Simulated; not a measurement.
# H7Pt2Na4, r2SCAN: a self-consistent calculation at fixed positions

Program: an electronic-structure code (development build), plane waves with its own PAW datasets. The cell is a crystal's, with a point defect. It was generated, and needn't be a real material.

## Input

Lengths are in Å, energies in eV and positions fractional. Keys for the starting density, mixing and convergence are left out.

```yaml
crystal:
  lattice:
    - [-5.403094, 0.063946, 7.080954]
    - [2.754272, -2.693136, 3.55656]
    - [2.656774, 2.562086, 3.530557]
  atoms:
    - { symbol: H, position: [0.383411, 0.386327, 0.831664] }
    - { symbol: H, position: [0.897822, 0.878199, 0.317162] }
    - { symbol: H, position: [0.10239, 0.692354, 0.10529] }
    - { symbol: H, position: [0.611185, 0.164307, 0.603258] }
    - { symbol: H, position: [0.112706, 0.080341, 0.688581] }
    - { symbol: H, position: [0.594188, 0.605366, 0.17267] }
    - { symbol: H, position: [0.896806, 0.287098, 0.899098] }
    - { symbol: Pt, position: [0.0031, 0.008591, 0.001269] }
    - { symbol: Pt, position: [0.492575, 0.530159, 0.51067] }
    - { symbol: Na, position: [0.141949, 0.596308, 0.675171] }
    - { symbol: Na, position: [0.632419, 0.158419, 0.094939] }
    - { symbol: Na, position: [0.376523, 0.885211, 0.862752] }
    - { symbol: Na, position: [0.897765, 0.370187, 0.396808] }
kpoints:
  mp_grid: { grid: [2, 4, 4], shift: [0.5, 0.0, 0.0] }
magnetization:
  spin_polarized: false
scf:
  occupations: { method: fermi_dirac }
hamiltonian:
  pseudopotentials: { kind: paw }
  xc: r2scan
total_charge: 2
basis:
  ecutwfc: 500
```

## Result

- Free energy: -31148.0747 eV per cell, -2396.0057 eV per atom (its zero depends on the PAW datasets)
- Energy extrapolated to zero smearing: -31147.9670 eV per cell
- Valence electrons: 77
- k-points at the start of the run: 16
- Spin: not polarised

Electrons near each atom are the smooth valence density's integral over a sphere (radii in Å: H 0.66, Pt 1.40, Na 1.40). The spheres may overlap, only waves up to 11 Å⁻¹ are summed, and the values aren't ionic charges.

| Atom | Electrons |
|---|---|
| H 1 | 0.72 |
| H 2 | 0.72 |
| H 3 | 0.71 |
| H 4 | 0.52 |
| H 5 | 0.72 |
| H 6 | 0.68 |
| H 7 | 0.81 |
| Pt 8 | 17.50 |
| Pt 9 | 16.98 |
| Na 10 | 8.18 |
| Na 11 | 8.15 |
| Na 12 | 8.16 |
| Na 13 | 8.17 |

Long-wave Fourier components of the smooth valence density, as its integral over the cell times exp(-iG·r), in electrons:

| h k l | d, Å | Re | Im |
|---|---|---|---|
| 1 0 0 | 8.590 | 1.30 | -1.82 |
| 0 1 0 | 4.553 | -1.68 | -1.36 |
| 0 0 1 | 4.414 | 2.79 | 5.02 |
| 1 1 1 | 4.329 | 2.01 | 3.47 |
| 0 1 1 | 4.298 | 28.3 | -3.36 |
| 2 0 0 | 4.295 | 29.1 | -0.14 |
| 1 1 0 | 4.239 | 28.9 | -2.14 |
| 1 0 1 | 4.200 | 29.2 | -1.92 |
| 1 -1 0 | 3.837 | -1.29 | 4.79 |
| 1 0 -1 | 3.700 | -3.66 | 2.06 |
| 2 1 1 | 3.542 | 2.56 | 3.20 |
| 1 -1 -1 | 3.493 | -0.04 | -2.09 |
| 2 0 1 | 3.349 | -0.66 | -5.80 |
| 2 1 0 | 3.330 | -1.18 | 0.47 |

This state isn't known to be the ground state.
